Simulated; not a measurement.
# CoF2, ωPBEh: a self-consistent calculation at fixed positions

Program: an electronic-structure code (development build), plane waves with its own PAW datasets. The system is an isolated atom, molecule or cluster in a periodic box.

## Input

Lengths are in Å, energies in eV and positions fractional. Keys for the starting density, mixing and convergence are left out.

```yaml
crystal:
  lattice:
    - [13.34426, 0.0, 0.0]
    - [0.0, 13.508283, 0.0]
    - [0.0, 0.0, 13.795886]
  atoms:
    - { symbol: Co, position: [0.553766297, 0.455007064, 0.487110244], spin: 3 }
    - { symbol: F, position: [0.550391785, 0.559184655, 0.568374336] }
    - { symbol: F, position: [0.446233703, 0.440815345, 0.431625664] }
kpoints:
  mp_grid: { grid: [1, 1, 1], shift: [0, 0, 0] }
magnetization:
  spin_polarized: true
scf:
  occupations: { method: cold, width: 0.0281 }
hamiltonian:
  pseudopotentials: { kind: paw }
  xc: wpbeh
total_charge: 1
basis:
  ecutwfc: 420
```

## Result

- Free energy: -6730.8104 eV per cell, -2243.6035 eV per atom (its zero depends on the PAW datasets)
- Valence electrons: 30
- k-points at the start of the run: 1
- Spin: collinear
- Total spin moment of the cell: about 4.0 μB

Electrons near each atom are the smooth valence density's integral over a sphere (radii in Å: Co 1.39, F 0.96). The spheres may overlap, only waves up to 11 Å⁻¹ are summed, and the values aren't ionic charges. The spin moments are the program's own, from other spheres that don't overlap.

| Atom | Electrons | Spin moment, μB |
|---|---|---|
| Co 1 | 16.81 | 2.70 |
| F 2 | 6.58 | 0.38 |
| F 3 | 6.70 | 0.38 |

Long-wave Fourier components of the smooth valence density, as its integral over the cell times exp(-iG·r), in electrons:

| h k l | d, Å | Re | Im |
|---|---|---|---|
| 0 0 1 | 13.796 | -28.3 | -1.22 |
| 0 1 0 | 13.508 | -28.0 | -4.24 |
| 1 0 0 | 13.344 | -28.0 | 4.91 |
| 0 1 1 | 9.652 | 24.0 | 5.32 |
| 0 1 -1 | 9.652 | 28.9 | 3.02 |
| 1 0 1 | 9.591 | 24.9 | -3.72 |
| 1 0 -1 | 9.591 | 27.8 | -5.98 |
| 1 1 0 | 9.493 | 25.9 | -0.73 |
| 1 -1 0 | 9.493 | 26.4 | -8.62 |
| 1 1 1 | 7.821 | -20.9 | -0.43 |
| 1 1 -1 | 7.821 | -28.2 | 1.88 |
| 1 -1 1 | 7.821 | -25.7 | 7.52 |
| 1 -1 -1 | 7.821 | -23.8 | 9.47 |
| 0 0 2 | 6.898 | 23.6 | 2.35 |

This state isn't known to be the ground state.
